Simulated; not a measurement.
# SiRu3Lu, r2SCAN: a self-consistent calculation at fixed positions

Program: an electronic-structure code (development build), plane waves with its own PAW datasets. The cell is a crystal's, with a point defect. It was generated, and needn't be a real material.

## Input

Lengths are in Å, energies in eV and positions fractional. Keys for the starting density, mixing and convergence are left out.

```yaml
crystal:
  lattice:
    - [2.797992, 4.992648, -0.042664]
    - [-2.866323, 5.032099, -0.001746]
    - [-0.022581, -0.01415, 3.162741]
  atoms:
    - { symbol: Si, position: [0.325366, 0.367942, 0.065653] }
    - { symbol: Ru, position: [0.522034, 0.474219, 0.482918] }
    - { symbol: Ru, position: [0.487902, 0.99316, 0.447614] }
    - { symbol: Ru, position: [0.967181, 0.486062, 0.486042] }
    - { symbol: Lu, position: [0.996554, 0.97135, 0.984969] }
kpoints:
  mp_grid: { grid: [4, 4, 6], shift: [0.0, 0.0, 0.0] }
magnetization:
  spin_polarized: false
scf:
  occupations: { method: tetrahedron }
  lower_state_search: "off"
hamiltonian:
  pseudopotentials: { kind: paw }
  xc: r2scan
basis:
  ecutwfc: 500
```

## Result

- Free energy: -33054.2854 eV per cell, -6610.8571 eV per atom (its zero depends on the PAW datasets)
- Valence electrons: 77
- k-points at the start of the run: 52
- Spin: not polarised

Electrons near each atom are the smooth valence density's integral over a sphere (radii in Å: Si 1.40, Ru 1.40, Lu 1.40). The spheres may overlap, only waves up to 11 Å⁻¹ are summed, and the values aren't ionic charges.

| Atom | Electrons |
|---|---|
| Si 1 | 4.93 |
| Ru 2 | 15.45 |
| Ru 3 | 15.10 |
| Ru 4 | 15.16 |
| Lu 5 | 22.76 |

Long-wave Fourier components of the smooth valence density, as its integral over the cell times exp(-iG·r), in electrons:

| h k l | d, Å | Re | Im |
|---|---|---|---|
| 1 1 0 | 5.012 | 7.41 | 1.62 |
| 0 1 0 | 4.960 | 6.18 | -0.80 |
| 1 0 0 | 4.902 | 6.73 | 1.69 |
| 0 0 1 | 3.162 | -10.9 | -4.22 |
| 1 2 0 | 2.895 | 6.67 | 6.08 |
| 2 1 0 | 2.860 | 8.86 | 1.94 |
| 1 -1 0 | 2.832 | 7.72 | -6.47 |
| 1 1 -1 | 2.686 | 23.5 | 2.83 |
| 1 0 -1 | 2.678 | 24.1 | -7.15 |
| 0 1 1 | 2.676 | 23.3 | 4.84 |
| 1 1 1 | 2.664 | 22.5 | 11.1 |
| 0 1 -1 | 2.657 | 24.5 | 3.55 |
| 1 0 1 | 2.637 | 23.2 | 2.14 |
| 2 2 0 | 2.506 | 35.9 | 12.3 |

This state isn't known to be the ground state.
